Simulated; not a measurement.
# N7Be4Te, r2SCAN: a self-consistent calculation at fixed positions

Program: an electronic-structure code (development build), plane waves with its own PAW datasets. The cell is a known structure type with other elements put in, at an estimated volume. It was generated, and needn't be a real material.

## Input

Lengths are in Å, energies in eV and positions fractional. Keys for the starting density, mixing and convergence are left out.

```yaml
crystal:
  lattice:
    - [0.0, 3.845818, 3.845818]
    - [3.845818, 0.0, 3.845818]
    - [3.845818, 3.845818, 0.0]
  atoms:
    - { symbol: "N", position: [0.75, 0.75, 0.75] }
    - { symbol: "N", position: [0.7468, 0.2532, 0.2532] }
    - { symbol: "N", position: [0.7468, 0.2532, 0.7468] }
    - { symbol: "N", position: [0.2532, 0.7468, 0.7468] }
    - { symbol: "N", position: [0.2532, 0.7468, 0.2532] }
    - { symbol: "N", position: [0.7468, 0.7468, 0.2532] }
    - { symbol: "N", position: [0.2532, 0.2532, 0.7468] }
    - { symbol: Be, position: [0.627, 0.627, 0.627] }
    - { symbol: Be, position: [0.119, 0.627, 0.627] }
    - { symbol: Be, position: [0.627, 0.627, 0.119] }
    - { symbol: Be, position: [0.627, 0.119, 0.627] }
    - { symbol: Te, position: [0.0, 0.0, 0.0] }
kpoints:
  mp_grid: { grid: [4, 4, 4], shift: [0.0, 0.0, 0.0] }
magnetization:
  spin_polarized: false
scf:
  occupations: { method: fermi_dirac }
  lower_state_search: "off"
hamiltonian:
  pseudopotentials: { kind: paw }
  xc: r2scan
basis:
  ecutwfc: 500
```

## Result

- Free energy: -10054.7800 eV per cell, -837.8983 eV per atom (its zero depends on the PAW datasets)
- Energy extrapolated to zero smearing: -10054.6638 eV per cell
- Valence electrons: 59
- k-points at the start of the run: 8
- Spin: not polarised

Electrons near each atom are the smooth valence density's integral over a sphere (radii in Å: N 1.02, Be 1.31, Te 1.40). The spheres may overlap, only waves up to 11 Å⁻¹ are summed, and the values aren't ionic charges.

| Atom | Electrons |
|---|---|
| N 1 | 5.10 |
| N 2 | 4.93 |
| N 3 | 4.93 |
| N 4 | 4.93 |
| N 5 | 4.93 |
| N 6 | 4.93 |
| N 7 | 4.93 |
| Be 8 | 4.26 |
| Be 9 | 4.26 |
| Be 10 | 4.26 |
| Be 11 | 4.26 |
| Te 12 | 15.43 |

Long-wave Fourier components of the smooth valence density, as its integral over the cell times exp(-iG·r), in electrons:

| h k l | d, Å | Re | Im |
|---|---|---|---|
| 0 0 1 | 4.441 | 9.84 | 5.94 |
| 0 1 0 | 4.441 | 9.84 | 5.94 |
| 1 0 0 | 4.441 | 9.84 | 5.94 |
| 1 1 1 | 4.441 | 9.84 | -5.94 |
| 0 1 1 | 3.846 | 14.7 | 0.00 |
| 1 0 1 | 3.846 | 14.7 | 0.00 |
| 1 1 0 | 3.846 | 14.7 | 0.00 |
| 0 1 -1 | 2.719 | 5.43 | 0.00 |
| 1 0 -1 | 2.719 | 5.43 | 0.00 |
| 1 1 2 | 2.719 | 5.43 | 0.00 |
| 1 2 1 | 2.719 | 5.43 | 0.00 |
| 1 -1 0 | 2.719 | 5.43 | 0.00 |
| 2 1 1 | 2.719 | 5.43 | 0.00 |
| 0 1 2 | 2.319 | 7.75 | -2.20 |

This state isn't known to be the ground state.
